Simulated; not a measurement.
# Ag2Fe2Se4, a composed functional: a self-consistent calculation at fixed positions

Program: an electronic-structure code (development build), plane waves with its own PAW datasets. The cell is a known structure type with other elements put in, then strained and with its atoms displaced. It was generated, and needn't be a real material.

## Input

Lengths are in Å, energies in eV and positions fractional. Keys for the starting density, mixing and convergence are left out.

```yaml
crystal:
  lattice:
    - [0.039134, 5.649236, 0.206897]
    - [5.636538, 0.039134, -0.143204]
    - [2.980694, 2.637789, -5.692137]
  atoms:
    - { symbol: Ag, position: [0.971823, 0.005042, 0.002763] }
    - { symbol: Ag, position: [0.773287, 0.242692, 0.508098] }
    - { symbol: Fe, position: [0.515837, 0.486155, 0.016869] }
    - { symbol: Fe, position: [0.252067, 0.736468, 0.498876] }
    - { symbol: Se, position: [0.37954, 0.428658, 0.747526] }
    - { symbol: Se, position: [0.573034, 0.127416, 0.258712] }
    - { symbol: Se, position: [0.876817, 0.834353, 0.749743] }
    - { symbol: Se, position: [0.175034, 0.623107, 0.247765] }
kpoints:
  mp_grid: { grid: [4, 4, 3], shift: [0.5, 0.0, 0.0] }
magnetization:
  spin_polarized: false
scf:
  occupations: { method: fermi_dirac, width: 0.1211 }
  lower_state_search: "off"
hamiltonian:
  pseudopotentials: { kind: paw }
  xc:
    exchange: { pbe: { weight: 1.0, kappa: 0.652, mu: 0.21 } }
    correlation: pbesol
total_charge: 1
basis:
  ecutwfc: 420
```

## Result

- Free energy: -46018.4367 eV per cell, -5752.3046 eV per atom (its zero depends on the PAW datasets)
- Energy extrapolated to zero smearing: -46018.2322 eV per cell
- Valence electrons: 133
- k-points at the start of the run: 24
- Spin: not polarised

Electrons near each atom are the smooth valence density's integral over a sphere (radii in Å: Ag 1.40, Fe 1.40, Se 1.40). The spheres may overlap, only waves up to 11 Å⁻¹ are summed, and the values aren't ionic charges.

| Atom | Electrons |
|---|---|
| Ag 1 | 17.98 |
| Ag 2 | 18.04 |
| Fe 3 | 15.91 |
| Fe 4 | 15.85 |
| Se 5 | 15.07 |
| Se 6 | 15.23 |
| Se 7 | 15.09 |
| Se 8 | 15.03 |

Long-wave Fourier components of the smooth valence density, as its integral over the cell times exp(-iG·r), in electrons:

| h k l | d, Å | Re | Im |
|---|---|---|---|
| 0 0 1 | 5.707 | -0.87 | -1.02 |
| 1 0 0 | 5.208 | -2.00 | 0.32 |
| 0 1 1 | 5.155 | -3.04 | -2.63 |
| 0 1 0 | 4.950 | -3.85 | 1.65 |
| 1 0 1 | 4.914 | -6.16 | 8.97 |
| 1 1 1 | 4.017 | 0.21 | 2.46 |
| 1 -1 0 | 3.951 | 0.15 | 5.09 |
| 1 -1 -1 | 3.390 | 51.8 | -45.3 |
| 1 1 0 | 3.309 | 51.8 | 45.1 |
| 1 0 -1 | 3.266 | 6.16 | -4.08 |
| 1 1 2 | 3.261 | 48.0 | -46.8 |
| 0 1 2 | 3.230 | 5.25 | -4.14 |
| 1 -1 1 | 3.124 | 47.7 | 37.2 |
| 0 1 -1 | 3.080 | 5.75 | 3.54 |

This state isn't known to be the ground state.
